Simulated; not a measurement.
# F2, HSE06: a self-consistent calculation at fixed positions

Program: an electronic-structure code (development build), plane waves with its own PAW datasets. The system is an isolated atom, molecule or cluster in a periodic box.

## Input

Lengths are in Å, energies in eV and positions fractional. Keys for the starting density, mixing and convergence are left out.

```yaml
crystal:
  lattice:
    - [11.758907, 0.0, 0.0]
    - [0.0, 11.758907, 0.0]
    - [0.0, 0.0, 11.758907]
  atoms:
    - { symbol: F, position: [0.5, 0.5, 0.454688559], spin: 2.0 }
    - { symbol: F, position: [0.5, 0.5, 0.545311441] }
kpoints:
  mp_grid: { grid: [1, 1, 1], shift: [0, 0, 0] }
magnetization:
  spin_polarized: true
scf:
  occupations: { method: fermi_dirac }
hamiltonian:
  pseudopotentials: { kind: paw }
  xc: hse06
basis:
  ecutwfc: 420
```

## Result

- Free energy: -1606.4518 eV per cell, -803.2259 eV per atom (its zero depends on the PAW datasets)
- Valence electrons: 14
- k-points at the start of the run: 1
- Spin: collinear, with every site's spin moment under 0.01 μB

Electrons near each atom are the smooth valence density's integral over a sphere (radii in Å: F 0.96). The spheres may overlap, only waves up to 11 Å⁻¹ are summed, and the values aren't ionic charges.

| Atom | Electrons |
|---|---|
| F 1 | 7.88 |
| F 2 | 7.88 |

Long-wave Fourier components of the smooth valence density, as its integral over the cell times exp(-iG·r), in electrons:

| h k l | d, Å | Re | Im |
|---|---|---|---|
| 0 0 1 | 11.759 | -13.2 | 0.00 |
| 0 1 0 | 11.759 | -13.7 | 0.00 |
| 1 0 0 | 11.759 | -13.7 | 0.00 |
| 0 1 1 | 8.315 | 12.9 | 0.00 |
| 0 1 -1 | 8.315 | 12.9 | 0.00 |
| 1 0 1 | 8.315 | 12.9 | 0.00 |
| 1 0 -1 | 8.315 | 12.9 | 0.00 |
| 1 1 0 | 8.315 | 13.5 | 0.00 |
| 1 -1 0 | 8.315 | 13.5 | 0.00 |
| 1 1 1 | 6.789 | -12.7 | 0.00 |
| 1 1 -1 | 6.789 | -12.7 | 0.00 |
| 1 -1 1 | 6.789 | -12.7 | 0.00 |
| 1 -1 -1 | 6.789 | -12.7 | 0.00 |
| 0 0 2 | 5.880 | 10.9 | 0.00 |

This state isn't known to be the ground state.
